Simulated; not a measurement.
# B3Mg3Ce3, PBEsol: a self-consistent calculation at fixed positions

Program: an electronic-structure code (development build), plane waves with its own PAW datasets. The cell is a known structure type with other elements put in, at an estimated volume. It was generated, and needn't be a real material.

## Input

Lengths are in Å, energies in eV and positions fractional. Keys for the starting density, mixing and convergence are left out.

```yaml
crystal:
  lattice:
    - [3.526173, 6.107509, 0.0]
    - [-3.526173, 6.107509, 0.0]
    - [0.0, 0.0, 4.261203]
  atoms:
    - { symbol: B, position: [0.0, 0.0, 0.0] }
    - { symbol: B, position: [0.3333, 0.3334, 0.5] }
    - { symbol: B, position: [0.6667, 0.6666, 0.5] }
    - { symbol: Mg, position: [0.7572, 0.2428, 0.5] }
    - { symbol: Mg, position: [0.2428, 0.0, 0.5] }
    - { symbol: Mg, position: [0.0, 0.7572, 0.5] }
    - { symbol: Ce, position: [0.4224, 0.5776, 0.0] }
    - { symbol: Ce, position: [0.5776, 0.0, 0.0] }
    - { symbol: Ce, position: [0.0, 0.4224, 0.0] }
kpoints:
  mp_grid: { grid: [3, 3, 4], shift: [0.0, 0.0, 0.5] }
magnetization:
  spin_polarized: false
scf:
  occupations: { method: fermi_dirac }
  lower_state_search: "off"
hamiltonian:
  pseudopotentials: { kind: paw }
  xc: pbesol
basis:
  ecutwfc: 420
```

## Result

- Free energy: -25646.6619 eV per cell, -2849.6291 eV per atom (its zero depends on the PAW datasets)
- Energy extrapolated to zero smearing: -25646.3019 eV per cell
- Valence electrons: 75
- k-points at the start of the run: 8
- Spin: not polarised

Electrons near each atom are the smooth valence density's integral over a sphere (radii in Å: B 1.15, Mg 1.40, Ce 1.40). The spheres may overlap, only waves up to 11 Å⁻¹ are summed, and the values aren't ionic charges.

| Atom | Electrons |
|---|---|
| B 1 | 2.33 |
| B 2 | 2.36 |
| B 3 | 2.36 |
| Mg 4 | 9.03 |
| Mg 5 | 9.03 |
| Mg 6 | 9.03 |
| Ce 7 | 9.33 |
| Ce 8 | 9.33 |
| Ce 9 | 9.33 |

Long-wave Fourier components of the smooth valence density, as its integral over the cell times exp(-iG·r), in electrons:

| h k l | d, Å | Re | Im |
|---|---|---|---|
| 0 1 0 | 6.107 | 2.60 | 0.00 |
| 1 1 0 | 6.107 | 2.60 | 0.00 |
| 1 0 0 | 6.107 | 2.60 | 0.00 |
| 0 0 1 | 4.261 | -5.03 | 0.00 |
| 1 2 0 | 3.526 | -8.49 | -4.20 |
| 1 -1 0 | 3.526 | -8.49 | -4.20 |
| 2 1 0 | 3.526 | -8.49 | 4.20 |
| 0 1 1 | 3.495 | -9.19 | 0.00 |
| 0 1 -1 | 3.495 | -9.19 | 0.00 |
| 1 1 1 | 3.495 | -9.19 | 0.00 |
| 1 1 -1 | 3.495 | -9.19 | 0.00 |
| 1 0 1 | 3.495 | -9.19 | 0.00 |
| 1 0 -1 | 3.495 | -9.19 | 0.00 |
| 0 2 0 | 3.054 | 2.77 | 0.00 |

This state isn't known to be the ground state.
